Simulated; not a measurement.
# H8K4N4, r2SCAN: a self-consistent calculation at fixed positions

Program: an electronic-structure code (development build), plane waves with its own PAW datasets. The cell is a slab in vacuum. It was generated, and needn't be a real material.

## Input

Lengths are in Å, energies in eV and positions fractional. Keys for the starting density, mixing and convergence are left out.

```yaml
crystal:
  lattice:
    - [6.574002, 0.0, 0.0]
    - [-0.583485, 4.534603, 0.0]
    - [0.0, 0.0, 23.8503017]
  atoms:
    - { symbol: H, position: [0.865612, 0.288953, 0.3697384] }
    - { symbol: H, position: [0.870824, 0.252497, 0.52543878] }
    - { symbol: H, position: [0.098632, 0.691992, 0.4457241] }
    - { symbol: H, position: [0.089378, 0.668863, 0.60996213] }
    - { symbol: H, position: [0.132517, 0.71442, 0.35638962] }
    - { symbol: H, position: [0.096604, 0.679566, 0.51760773] }
    - { symbol: H, position: [0.875827, 0.261754, 0.44243569] }
    - { symbol: H, position: [0.841476, 0.238851, 0.59517956] }
    - { symbol: K, position: [0.276436, 0.195153, 0.40275418] }
    - { symbol: K, position: [0.2557, 0.180934, 0.56057929] }
    - { symbol: K, position: [0.688595, 0.717839, 0.47956753] }
    - { symbol: K, position: [0.663698, 0.722615, 0.64361038] }
    - { symbol: "N", position: [0.758022, 0.291776, 0.39884153] }
    - { symbol: "N", position: [0.757369, 0.238243, 0.56676985] }
    - { symbol: "N", position: [0.19849, 0.664958, 0.48165109] }
    - { symbol: "N", position: [0.185366, 0.628251, 0.64212389] }
kpoints:
  mp_grid: { grid: [3, 4, 1], shift: [0.5, 0.5, 0.0] }
magnetization:
  spin_polarized: false
scf:
  occupations: { method: fermi_dirac }
  lower_state_search: "off"
hamiltonian:
  pseudopotentials: { kind: paw }
  xc: r2scan
efield:
  axis: 3
  dipole_correction: true
basis:
  ecutwfc: 500
```

## Result

- Free energy: -7834.0804 eV per cell, -489.6300 eV per atom (its zero depends on the PAW datasets)
- Energy extrapolated to zero smearing: -7833.9091 eV per cell
- Valence electrons: 64
- k-points at the start of the run: 6
- Spin: not polarised

Electrons near each atom are the smooth valence density's integral over a sphere (radii in Å: H 0.66, K 1.40, N 1.02). The spheres may overlap, only waves up to 11 Å⁻¹ are summed, and the values aren't ionic charges.

| Atom | Electrons |
|---|---|
| H 1 | 1.01 |
| H 2 | 0.69 |
| H 3 | 0.84 |
| H 4 | 0.98 |
| H 5 | 0.53 |
| H 6 | 0.86 |
| H 7 | 0.64 |
| H 8 | 1.30 |
| K 9 | 7.82 |
| K 10 | 7.83 |
| K 11 | 7.82 |
| K 12 | 7.80 |
| N 13 | 4.87 |
| N 14 | 5.15 |
| N 15 | 5.02 |
| N 16 | 4.69 |

Long-wave Fourier components of the smooth valence density, as its integral over the cell times exp(-iG·r), in electrons:

| h k l | d, Å | Re | Im |
|---|---|---|---|
| 0 0 1 | 23.850 | -53.2 | 5.64 |
| 0 0 2 | 11.925 | 27.4 | -5.86 |
| 0 0 3 | 7.950 | -1.85 | 0.39 |
| 1 0 0 | 6.520 | 0.71 | -0.76 |
| 1 0 1 | 6.290 | -2.68 | -0.40 |
| 1 0 -1 | 6.290 | 1.04 | 2.09 |
| 0 0 4 | 5.963 | -11.3 | 5.67 |
| 1 0 2 | 5.721 | 3.13 | 0.26 |
| 1 0 -2 | 5.721 | -1.13 | -2.07 |
| 1 0 3 | 5.042 | -1.43 | 0.85 |
| 1 0 -3 | 5.042 | -0.49 | 0.14 |
| 0 0 5 | 4.770 | 10.2 | -6.73 |
| 0 1 0 | 4.535 | -5.00 | -0.76 |
| 0 1 1 | 4.455 | -4.53 | -0.21 |

This state isn't known to be the ground state.
